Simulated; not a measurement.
# Ru, a composed functional: a self-consistent calculation at fixed positions

Program: an electronic-structure code (development build), plane waves with its own PAW datasets. The cell is a known structure type with other elements put in, at an estimated volume. It was generated, and needn't be a real material.

## Input

Lengths are in Å, energies in eV and positions fractional. Keys for the starting density, mixing and convergence are left out.

```yaml
crystal:
  lattice:
    - [-1.474973, 1.474973, 1.474973]
    - [1.474973, -1.474973, 1.474973]
    - [1.474973, 1.474973, -1.474973]
  atoms:
    - { symbol: Ru, position: [0.0, 0.0, 0.0] }
kpoints:
  mp_grid: { grid: [8, 8, 8], shift: [0.5, 0.5, 0.5] }
magnetization:
  spin_polarized: false
scf:
  occupations: { method: gaussian, width: 0.0321 }
  lower_state_search: "off"
hamiltonian:
  pseudopotentials: { kind: paw }
  xc: { exchange: rpbe, correlation: lda }
basis:
  ecutwfc: 420
```

## Result

- Free energy: -5933.8342 eV per cell, -5933.8342 eV per atom (its zero depends on the PAW datasets)
- Energy extrapolated to zero smearing: -5933.8328 eV per cell
- Valence electrons: 16
- k-points at the start of the run: 26
- Spin: not polarised

Electrons near each atom are the smooth valence density's integral over a sphere (radii in Å: Ru 1.40). The spheres may overlap, only waves up to 11 Å⁻¹ are summed, and the values aren't ionic charges.

| Atom | Electrons |
|---|---|
| Ru 1 | 15.65 |

Long-wave Fourier components of the smooth valence density, as its integral over the cell times exp(-iG·r), in electrons:

| h k l | d, Å | Re | Im |
|---|---|---|---|
| 0 0 1 | 2.086 | 6.20 | 0.00 |
| 0 1 0 | 2.086 | 6.20 | 0.00 |
| 0 1 -1 | 2.086 | 6.20 | 0.00 |
| 1 0 0 | 2.086 | 6.20 | 0.00 |
| 1 0 -1 | 2.086 | 6.20 | 0.00 |
| 1 -1 0 | 2.086 | 6.20 | 0.00 |
| 1 1 -1 | 1.475 | 2.95 | 0.00 |
| 1 -1 1 | 1.475 | 2.95 | 0.00 |
| 1 -1 -1 | 1.475 | 2.95 | 0.00 |
| 0 1 1 | 1.204 | 1.44 | 0.00 |
| 0 1 -2 | 1.204 | 1.44 | 0.00 |
| 0 2 -1 | 1.204 | 1.44 | 0.00 |
| 1 0 1 | 1.204 | 1.44 | 0.00 |
| 1 0 -2 | 1.204 | 1.44 | 0.00 |

This state isn't known to be the ground state.
